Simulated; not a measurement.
# La4Ni4Mg8, PBE: a self-consistent calculation at fixed positions

Program: an electronic-structure code (development build), plane waves with its own PAW datasets. The cell is strained, with displaced atoms. It was generated, and needn't be a real material.

## Input

Lengths are in Å, energies in eV and positions fractional. Keys for the starting density, mixing and convergence are left out.

```yaml
crystal:
  lattice:
    - [6.488028, 5.221707, 0.066931]
    - [2.149712, -5.205751, 0.034657]
    - [4.218402, 0.023005, -8.505121]
  atoms:
    - { symbol: La, position: [0.335121, 0.458588, 0.77135] }
    - { symbol: La, position: [0.843691, 0.974039, 0.737892] }
    - { symbol: La, position: [0.1367, 0.021138, 0.247825] }
    - { symbol: La, position: [0.657183, 0.554025, 0.251537] }
    - { symbol: Ni, position: [0.48137, 0.031723, 0.741959] }
    - { symbol: Ni, position: [0.010164, 0.561593, 0.74112] }
    - { symbol: Ni, position: [0.02051, 0.472284, 0.23204] }
    - { symbol: Ni, position: [0.504459, 0.960034, 0.260783] }
    - { symbol: Mg, position: [0.105849, 0.806484, 0.941224] }
    - { symbol: Mg, position: [0.614758, 0.30534, 0.947982] }
    - { symbol: Mg, position: [0.196476, 0.488469, 0.459779] }
    - { symbol: Mg, position: [0.705677, 0.00047, 0.441754] }
    - { symbol: Mg, position: [0.400924, 0.701999, 0.051551] }
    - { symbol: Mg, position: [0.895443, 0.222449, 0.053571] }
    - { symbol: Mg, position: [0.28925, 0.01618, 0.563392] }
    - { symbol: Mg, position: [0.812754, 0.464723, 0.563284] }
kpoints:
  mp_grid: { grid: [3, 4, 2], shift: [0.5, 0.5, 0.0] }
magnetization:
  spin_polarized: false
scf:
  occupations: { method: fermi_dirac }
  lower_state_search: "off"
hamiltonian:
  pseudopotentials: { kind: paw }
  xc: pbe
basis:
  ecutwfc: 420
```

## Result

- Free energy: -63753.0410 eV per cell, -3984.5651 eV per atom (its zero depends on the PAW datasets)
- Energy extrapolated to zero smearing: -63752.8706 eV per cell
- Valence electrons: 196
- k-points at the start of the run: 12
- Spin: not polarised

Electrons near each atom are the smooth valence density's integral over a sphere (radii in Å: La 1.40, Ni 1.38, Mg 1.40). The spheres may overlap, only waves up to 11 Å⁻¹ are summed, and the values aren't ionic charges.

| Atom | Electrons |
|---|---|
| La 1 | 8.20 |
| La 2 | 8.21 |
| La 3 | 8.19 |
| La 4 | 8.18 |
| Ni 5 | 17.40 |
| Ni 6 | 17.44 |
| Ni 7 | 17.42 |
| Ni 8 | 17.36 |
| Mg 9 | 8.96 |
| Mg 10 | 8.89 |
| Mg 11 | 8.92 |
| Mg 12 | 8.91 |
| Mg 13 | 8.90 |
| Mg 14 | 8.96 |
| Mg 15 | 8.94 |
| Mg 16 | 8.95 |

Long-wave Fourier components of the smooth valence density, as its integral over the cell times exp(-iG·r), in electrons:

| h k l | d, Å | Re | Im |
|---|---|---|---|
| 0 0 1 | 8.554 | -0.24 | 1.89 |
| 1 0 0 | 7.296 | 3.25 | -4.00 |
| 1 0 1 | 7.183 | 4.05 | 0.14 |
| 1 -1 0 | 5.210 | -63.7 | 0.99 |
| 0 1 0 | 5.178 | 0.32 | 1.26 |
| 0 1 1 | 5.126 | -4.17 | 2.19 |
| 1 0 -1 | 4.687 | -2.80 | -1.19 |
| 1 0 2 | 4.597 | 0.28 | -4.61 |
| 1 -1 1 | 4.457 | 21.7 | -2.28 |
| 1 -1 -1 | 4.442 | -22.4 | 0.92 |
| 0 0 2 | 4.277 | -36.8 | -5.88 |
| 2 0 1 | 3.994 | 5.71 | -3.64 |
| 1 1 1 | 3.984 | 5.26 | -0.98 |
| 0 1 -1 | 3.957 | -5.09 | 1.09 |

This state isn't known to be the ground state.
